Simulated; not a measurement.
# Be2Te2Pb2Cd2Li4, r2SCAN: a self-consistent calculation at fixed positions

Program: an electronic-structure code (development build), plane waves with its own PAW datasets. The cell is a stack of two films. It was generated, and needn't be a real material.

## Input

Lengths are in Å, energies in eV and positions fractional. Keys for the starting density, mixing and convergence are left out.

```yaml
crystal:
  lattice:
    - [4.349842, 0.022512, -0.0315]
    - [2.194417, 3.823192, 0.087144]
    - [-0.106968, 0.40346, 14.224829]
  atoms:
    - { symbol: Be, position: [0.762742, 0.646456, 0.15512] }
    - { symbol: Be, position: [0.0878, 0.982234, 0.334234] }
    - { symbol: Te, position: [0.778737, 0.643299, 0.023869] }
    - { symbol: Te, position: [0.090325, 0.991979, 0.201791] }
    - { symbol: Pb, position: [0.624327, 0.032918, 0.564157] }
    - { symbol: Pb, position: [0.967397, 0.359839, 0.880814] }
    - { symbol: Cd, position: [0.972234, 0.349381, 0.406701] }
    - { symbol: Cd, position: [0.291593, 0.686713, 0.725706] }
    - { symbol: Li, position: [0.302827, 0.688355, 0.484894] }
    - { symbol: Li, position: [0.640174, 0.997986, 0.797877] }
    - { symbol: Li, position: [0.969711, 0.357662, 0.641244] }
    - { symbol: Li, position: [0.305261, 0.687336, 0.954055] }
kpoints:
  mp_grid: { grid: [5, 5, 2], shift: [0.0, 0.0, 0.0] }
magnetization:
  spin_polarized: false
scf:
  occupations: { method: gaussian, width: 0.0128 }
  lower_state_search: "off"
hamiltonian:
  pseudopotentials: { kind: paw }
  xc: r2scan
basis:
  ecutwfc: 500
```

## Result

- Free energy: -55367.5205 eV per cell, -4613.9600 eV per atom (its zero depends on the PAW datasets)
- Energy extrapolated to zero smearing: -55367.5204 eV per cell
- Valence electrons: 116
- k-points at the start of the run: 26
- Spin: not polarised

Electrons near each atom are the smooth valence density's integral over a sphere (radii in Å: Be 1.31, Te 1.40, Pb 1.40, Cd 1.40, Li 1.40). The spheres may overlap, only waves up to 11 Å⁻¹ are summed, and the values aren't ionic charges.

| Atom | Electrons |
|---|---|
| Be 1 | 2.43 |
| Be 2 | 3.52 |
| Te 3 | 14.81 |
| Te 4 | 14.46 |
| Pb 5 | 12.12 |
| Pb 6 | 12.42 |
| Cd 7 | 18.99 |
| Cd 8 | 18.75 |
| Li 9 | 2.93 |
| Li 10 | 2.86 |
| Li 11 | 2.83 |
| Li 12 | 3.33 |

Long-wave Fourier components of the smooth valence density, as its integral over the cell times exp(-iG·r), in electrons:

| h k l | d, Å | Re | Im |
|---|---|---|---|
| 0 0 1 | 14.208 | -2.82 | 8.29 |
| 0 0 2 | 7.104 | 1.68 | 3.30 |
| 0 0 3 | 4.736 | 1.23 | -10.7 |
| 0 1 0 | 3.807 | -7.84 | 5.15 |
| 1 1 0 | 3.795 | 1.04 | -24.0 |
| 1 0 0 | 3.759 | 25.2 | -0.44 |
| 0 1 1 | 3.730 | -18.9 | 4.35 |
| 1 1 1 | 3.679 | -16.7 | -2.80 |
| 1 0 -1 | 3.671 | -3.72 | 23.8 |
| 1 1 -1 | 3.653 | 11.1 | -11.1 |
| 0 1 -1 | 3.628 | 5.11 | 24.9 |
| 1 0 1 | 3.598 | 9.98 | -12.6 |
| 0 0 4 | 3.552 | 5.81 | 16.7 |
| 0 1 2 | 3.436 | 10.3 | -26.9 |

This state isn't known to be the ground state.
